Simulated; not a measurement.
# NdB6HgBi2, r2SCAN: a self-consistent calculation at fixed positions

Program: an electronic-structure code (development build), plane waves with its own PAW datasets. The cell is a stack of two films. It was generated, and needn't be a real material.

## Input

Lengths are in Å, energies in eV and positions fractional. Keys for the starting density, mixing and convergence are left out.

```yaml
crystal:
  lattice:
    - [4.26951, 0.051996, -0.017641]
    - [-0.051996, -4.300591, -0.011639]
    - [-0.040033, 0.026413, 9.484581]
  atoms:
    - { symbol: Nd, position: [0.617878, 0.071061, 0.281148] }
    - { symbol: B, position: [0.109209, 0.269948, 0.064065] }
    - { symbol: B, position: [0.090023, 0.869811, 0.066874] }
    - { symbol: B, position: [0.803766, 0.573923, 0.06295] }
    - { symbol: B, position: [0.407016, 0.580423, 0.062531] }
    - { symbol: B, position: [0.096352, 0.567866, 0.35938] }
    - { symbol: B, position: [0.095028, 0.576511, 0.185703] }
    - { symbol: Hg, position: [0.939369, 0.750398, 0.715591] }
    - { symbol: Bi, position: [0.416352, 0.261201, 0.892034] }
    - { symbol: Bi, position: [0.430933, 0.253747, 0.540103] }
kpoints:
  mp_grid: { grid: [4, 4, 2], shift: [0.0, 0.5, 0.0] }
magnetization:
  spin_polarized: false
scf:
  occupations: { method: fermi_dirac }
  lower_state_search: standard
hamiltonian:
  pseudopotentials: { kind: paw }
  xc: r2scan
basis:
  ecutwfc: 500
```

## Result

- Free energy: -46927.1080 eV per cell, -4692.7108 eV per atom (its zero depends on the PAW datasets)
- Energy extrapolated to zero smearing: -46926.9132 eV per cell
- Valence electrons: 82
- k-points at the start of the run: 16
- Spin: not polarised

Electrons near each atom are the smooth valence density's integral over a sphere (radii in Å: Nd 1.40, B 1.15, Hg 1.40, Bi 1.40). The spheres may overlap, only waves up to 11 Å⁻¹ are summed, and the values aren't ionic charges.

| Atom | Electrons |
|---|---|
| Nd 1 | 11.53 |
| B 2 | 3.43 |
| B 3 | 3.27 |
| B 4 | 3.31 |
| B 5 | 3.42 |
| B 6 | 2.58 |
| B 7 | 3.63 |
| Hg 8 | 18.53 |
| Bi 9 | 13.06 |
| Bi 10 | 12.89 |

Long-wave Fourier components of the smooth valence density, as its integral over the cell times exp(-iG·r), in electrons:

| h k l | d, Å | Re | Im |
|---|---|---|---|
| 0 0 1 | 9.484 | 0.34 | 9.15 |
| 0 0 2 | 4.742 | -7.51 | -3.34 |
| 0 1 0 | 4.300 | 1.14 | -6.27 |
| 1 0 0 | 4.269 | -5.28 | -1.65 |
| 0 1 -1 | 3.924 | 4.10 | 4.80 |
| 0 1 1 | 3.908 | -11.2 | -3.68 |
| 1 0 -1 | 3.905 | 0.04 | -11.8 |
| 1 0 1 | 3.880 | 3.88 | 5.38 |
| 0 1 -2 | 3.194 | -17.8 | -21.1 |
| 1 0 -2 | 3.186 | -16.4 | -1.24 |
| 0 1 2 | 3.176 | 5.20 | -15.2 |
| 0 0 3 | 3.161 | 3.97 | 2.53 |
| 1 0 2 | 3.159 | -12.4 | -24.1 |
| 1 -1 0 | 3.067 | 5.59 | -23.9 |

This state isn't known to be the ground state.
